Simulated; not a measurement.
# Sm2Te6, PBE: a self-consistent calculation at fixed positions

Program: an electronic-structure code (development build), plane waves with its own PAW datasets. The cell matches entry 4110943 of the Crystallography Open Database, at 1.008 times its volume per atom.

## Input

Lengths are in Å, energies in eV and positions fractional. Keys for the starting density, mixing and convergence are left out.

```yaml
crystal:
  lattice:
    - [2.17297315, 12.87149312, 0.0]
    - [2.17297315, -12.87149312, 0.0]
    - [0.0, 0.0, -4.35868042]
  atoms:
    - { symbol: Sm, position: [0.16959, 0.83041, 0.75], spin: 5.0 }
    - { symbol: Sm, position: [0.83041, 0.16959, 0.25], spin: -5.0 }
    - { symbol: Te, position: [0.29533, 0.70467, 0.75] }
    - { symbol: Te, position: [0.70467, 0.29533, 0.25] }
    - { symbol: Te, position: [0.429, 0.571, 0.25] }
    - { symbol: Te, position: [0.571, 0.429, 0.75] }
    - { symbol: Te, position: [0.07094, 0.92906, 0.25] }
    - { symbol: Te, position: [0.92906, 0.07094, 0.75] }
kpoints:
  mp_grid: { grid: [4, 4, 4], shift: [0.5, 0.5, 0.5] }
magnetization:
  spin_polarized: true
scf:
  occupations: { method: fermi_dirac }
hamiltonian:
  pseudopotentials: { kind: paw }
  xc: pbe
basis:
  ecutwfc: 420
```

## Result

- Free energy: -58375.9088 eV per cell, -7296.9886 eV per atom (its zero depends on the PAW datasets)
- Energy extrapolated to zero smearing: -58375.6547 eV per cell
- Valence electrons: 128
- k-points at the start of the run: 12
- Spin: collinear
- Total spin moment of the cell: about 0.0 μB

Electrons near each atom are the smooth valence density's integral over a sphere (radii in Å: Sm 1.40, Te 1.40). The spheres may overlap, only waves up to 11 Å⁻¹ are summed, and the values aren't ionic charges. The spin moments are the program's own, from other spheres that don't overlap.

| Atom | Electrons | Spin moment, μB |
|---|---|---|
| Sm 1 | 13.69 | 5.48 |
| Sm 2 | 13.69 | -5.48 |
| Te 3 | 14.17 | 0.08 |
| Te 4 | 14.17 | -0.08 |
| Te 5 | 14.02 | 0.03 |
| Te 6 | 14.02 | -0.03 |
| Te 7 | 14.03 | -0.03 |
| Te 8 | 14.03 | 0.03 |

Long-wave Fourier components of the smooth valence density, as its integral over the cell times exp(-iG·r), in electrons:

| h k l | d, Å | Re | Im |
|---|---|---|---|
| 1 -1 0 | 12.871 | -3.56 | 0.00 |
| 2 -2 0 | 6.436 | -11.8 | 0.00 |
| 3 -3 0 | 4.290 | -16.5 | 0.00 |
| 0 1 0 | 4.285 | 4.22 | 0.00 |
| 1 0 0 | 4.285 | 4.22 | 0.00 |
| 1 -1 1 | 4.128 | 6.09 | 0.00 |
| 1 -1 -1 | 4.128 | -6.09 | 0.00 |
| 1 -2 0 | 3.877 | -4.09 | 0.00 |
| 2 -1 0 | 3.877 | -4.09 | 0.00 |
| 2 -2 1 | 3.609 | 1.50 | 0.00 |
| 2 -2 -1 | 3.609 | -1.50 | 0.00 |
| 2 -3 0 | 3.321 | -9.31 | 0.00 |
| 3 -2 0 | 3.321 | -9.31 | 0.00 |
| 4 -4 0 | 3.218 | -60.1 | 0.00 |

This state isn't known to be the ground state. An open f shell has many self-consistent states, and a run often ends in a higher one.
